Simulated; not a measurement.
# Te, r2SCAN: a self-consistent calculation at fixed positions

Program: an electronic-structure code (development build), plane waves with its own PAW datasets. The system is an isolated atom, molecule or cluster in a periodic box.

## Input

Lengths are in Å, energies in eV and positions fractional. Keys for the starting density, mixing and convergence are left out.

```yaml
crystal:
  lattice:
    - [8.347741, 0.0, 0.0]
    - [0.0, 11.381105, 0.0]
    - [0.0, 0.0, 10.697485]
  atoms:
    - { symbol: Te, position: [0.214524, 0.667458, 0.585727] }
kpoints:
  mp_grid: { grid: [1, 1, 1], shift: [0.0, 0.0, 0.0] }
magnetization:
  spin_polarized: false
scf:
  occupations: { method: gaussian, width: 0.0314 }
  lower_state_search: "off"
hamiltonian:
  pseudopotentials: { kind: paw }
  xc: r2scan
basis:
  ecutwfc: 500
```

## Result

- Free energy: -6991.4294 eV per cell, -6991.4294 eV per atom (its zero depends on the PAW datasets)
- Energy extrapolated to zero smearing: -6991.4052 eV per cell
- Valence electrons: 16
- k-points at the start of the run: 1
- Spin: not polarised

Electrons near each atom are the smooth valence density's integral over a sphere (radii in Å: Te 1.40). The spheres may overlap, only waves up to 11 Å⁻¹ are summed, and the values aren't ionic charges.

| Atom | Electrons |
|---|---|
| Te 1 | 13.81 |

Long-wave Fourier components of the smooth valence density, as its integral over the cell times exp(-iG·r), in electrons:

| h k l | d, Å | Re | Im |
|---|---|---|---|
| 0 1 0 | 11.381 | -7.57 | 13.3 |
| 0 0 1 | 10.697 | -13.0 | 7.79 |
| 1 0 0 | 8.348 | 3.25 | -14.3 |
| 0 1 1 | 7.795 | -0.29 | -14.5 |
| 0 1 -1 | 7.795 | 12.6 | -7.13 |
| 1 1 0 | 6.731 | 10.4 | 9.50 |
| 1 -1 0 | 6.731 | -13.4 | 4.10 |
| 1 0 1 | 6.581 | 4.34 | 13.3 |
| 1 0 -1 | 6.581 | -9.65 | 10.1 |
| 1 1 1 | 5.697 | -13.1 | -2.70 |
| 1 1 -1 | 5.697 | -3.84 | -12.8 |
| 1 -1 1 | 5.697 | 9.01 | -9.94 |
| 1 -1 -1 | 5.697 | 13.0 | 3.23 |
| 0 2 0 | 5.691 | -6.81 | -11.5 |

This state isn't known to be the ground state.
